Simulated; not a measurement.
# Pt4Sn4Hf4, r2SCAN: a self-consistent calculation at fixed positions

Program: an electronic-structure code (development build), plane waves with its own PAW datasets. The cell is disordered. It was generated, and needn't be a real material.

## Input

Lengths are in Å, energies in eV and positions fractional. Keys for the starting density, mixing and convergence are left out.

```yaml
crystal:
  lattice:
    - [6.607367, -0.3021, 0.085703]
    - [0.134146, 7.192309, -1.408723]
    - [-1.55137, 2.186296, 5.181352]
  atoms:
    - { symbol: Pt, position: [0.805924, 0.484449, 0.075627] }
    - { symbol: Pt, position: [0.187477, 0.52847, 0.65127] }
    - { symbol: Pt, position: [0.844009, 0.112265, 0.24082] }
    - { symbol: Pt, position: [0.698425, 0.327046, 0.483185] }
    - { symbol: Sn, position: [0.017757, 0.271658, 0.896758] }
    - { symbol: Sn, position: [0.828552, 0.985649, 0.734945] }
    - { symbol: Sn, position: [0.712328, 0.77424, 0.399151] }
    - { symbol: Sn, position: [0.413916, 0.598536, 0.115799] }
    - { symbol: Hf, position: [0.408545, 0.057622, 0.057172] }
    - { symbol: Hf, position: [0.414648, 0.8518, 0.653208] }
    - { symbol: Hf, position: [0.068723, 0.790586, 0.199296] }
    - { symbol: Hf, position: [0.255116, 0.254629, 0.400057] }
kpoints:
  mp_grid: { grid: [3, 3, 3], shift: [0.5, 0.0, 0.5] }
magnetization:
  spin_polarized: false
scf:
  occupations: { method: fermi_dirac }
  lower_state_search: "off"
hamiltonian:
  pseudopotentials: { kind: paw }
  xc: r2scan
basis:
  ecutwfc: 500
```

## Result

- Free energy: -137232.9526 eV per cell, -11436.0794 eV per atom (its zero depends on the PAW datasets)
- Energy extrapolated to zero smearing: -137232.8146 eV per cell
- Valence electrons: 232
- k-points at the start of the run: 14
- Spin: not polarised

Electrons near each atom are the smooth valence density's integral over a sphere (radii in Å: Pt 1.40, Sn 1.40, Hf 1.40). The spheres may overlap, only waves up to 11 Å⁻¹ are summed, and the values aren't ionic charges.

| Atom | Electrons |
|---|---|
| Pt 1 | 16.97 |
| Pt 2 | 17.05 |
| Pt 3 | 17.23 |
| Pt 4 | 17.01 |
| Sn 5 | 12.65 |
| Sn 6 | 12.53 |
| Sn 7 | 12.53 |
| Sn 8 | 12.42 |
| Hf 9 | 23.89 |
| Hf 10 | 23.96 |
| Hf 11 | 23.91 |
| Hf 12 | 23.82 |

Long-wave Fourier components of the smooth valence density, as the integral over the cell of the density times exp(-iG·r), in electrons:

| h k l | d, Å | Re | Im |
|---|---|---|---|
| 0 1 0 | 7.191 | 16.8 | -5.49 |
| 1 0 0 | 6.365 | 0.73 | -14.3 |
| 0 0 1 | 5.511 | -5.21 | -31.6 |
| 1 0 -1 | 4.870 | 1.87 | 15.5 |
| 0 1 1 | 4.845 | -0.72 | 1.84 |
| 1 1 0 | 4.825 | -8.00 | -8.68 |
| 1 -1 0 | 4.709 | -20.7 | 6.68 |
| 1 -1 -1 | 4.348 | 25.5 | 1.53 |
| 0 1 -1 | 4.019 | 13.0 | 5.55 |
| 1 1 -1 | 3.777 | -10.5 | -5.40 |
| 1 0 1 | 3.700 | 15.5 | -9.95 |
| 0 2 0 | 3.596 | -13.5 | 10.3 |
| 1 1 1 | 3.500 | 14.8 | -20.4 |
| 0 2 1 | 3.316 | 15.0 | -6.00 |

This state isn't known to be the ground state.
